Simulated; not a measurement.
# Tm5H10, PBE: a self-consistent calculation at fixed positions

Program: an electronic-structure code (development build), plane waves with its own PAW datasets. The cell is a slab in vacuum. It was generated, and needn't be a real material.

## Input

Lengths are in Å, energies in eV and positions fractional. Keys for the starting density, mixing and convergence are left out.

```yaml
crystal:
  lattice:
    - [3.498114, 0.0, 0.0]
    - [-0.020916, -5.000835, 0.0]
    - [0.0, 0.0, 20.909917]
  atoms:
    - { symbol: Tm, position: [0.29227, 0.227886, 0.051266] }
    - { symbol: Tm, position: [0.744285, 0.79964, 0.145561] }
    - { symbol: Tm, position: [0.380408, 0.274867, 0.224474] }
    - { symbol: Tm, position: [0.860891, 0.712168, 0.300112] }
    - { symbol: Tm, position: [0.321675, 0.149624, 0.375945] }
    - { symbol: H, position: [0.760155, 0.460414, 0.051879] }
    - { symbol: H, position: [0.228289, 0.025284, 0.128832] }
    - { symbol: H, position: [0.778101, 0.464097, 0.217473] }
    - { symbol: H, position: [0.223821, 0.99619, 0.316791] }
    - { symbol: H, position: [0.782623, 0.380178, 0.391278] }
    - { symbol: H, position: [0.7716, 0.942414, 0.04241] }
    - { symbol: H, position: [0.219596, 0.472722, 0.134893] }
    - { symbol: H, position: [0.747538, 0.974812, 0.216467] }
    - { symbol: H, position: [0.26763, 0.476938, 0.303178] }
    - { symbol: H, position: [0.716121, 0.907703, 0.378528] }
kpoints:
  mp_grid: { grid: [5, 4, 1], shift: [0.0, 0.0, 0.0] }
magnetization:
  spin_polarized: false
scf:
  occupations: { method: fermi_dirac }
  lower_state_search: "off"
hamiltonian:
  pseudopotentials: { kind: paw }
  xc: pbe
basis:
  ecutwfc: 420
```

## Result

- Free energy: -64716.3795 eV per cell, -4314.4253 eV per atom (its zero depends on the PAW datasets)
- Energy extrapolated to zero smearing: -64715.4861 eV per cell
- Valence electrons: 125
- k-points at the start of the run: 11
- Spin: not polarised

Electrons near each atom are the smooth valence density's integral over a sphere (radii in Å: Tm 1.40, H 0.66). The spheres may overlap, only waves up to 11 Å⁻¹ are summed, and the values aren't ionic charges.

| Atom | Electrons |
|---|---|
| Tm 1 | 21.00 |
| Tm 2 | 21.11 |
| Tm 3 | 21.26 |
| Tm 4 | 21.18 |
| Tm 5 | 21.40 |
| H 6 | 0.68 |
| H 7 | 0.75 |
| H 8 | 0.80 |
| H 9 | 0.91 |
| H 10 | 0.68 |
| H 11 | 0.66 |
| H 12 | 0.68 |
| H 13 | 0.79 |
| H 14 | 0.78 |
| H 15 | 0.76 |

Long-wave Fourier components of the smooth valence density, as its integral over the cell times exp(-iG·r), in electrons:

| h k l | d, Å | Re | Im |
|---|---|---|---|
| 0 0 1 | 20.910 | 17.3 | -92.6 |
| 0 0 2 | 10.455 | -28.1 | -7.09 |
| 0 0 3 | 6.970 | 16.0 | -11.6 |
| 0 0 4 | 5.228 | -11.2 | -17.4 |
| 0 1 0 | 5.001 | 12.6 | -17.2 |
| 0 1 1 | 4.864 | -4.96 | -10.9 |
| 0 1 -1 | 4.864 | 2.86 | 1.71 |
| 0 1 2 | 4.511 | 11.7 | -14.0 |
| 0 1 -2 | 4.511 | 2.57 | -19.2 |
| 0 0 5 | 4.182 | 5.64 | -0.23 |
| 0 1 3 | 4.063 | -11.3 | -30.6 |
| 0 1 -3 | 4.063 | 15.6 | 3.63 |
| 0 1 4 | 3.614 | -16.0 | -10.7 |
| 0 1 -4 | 3.614 | -20.0 | -15.7 |

This state isn't known to be the ground state.
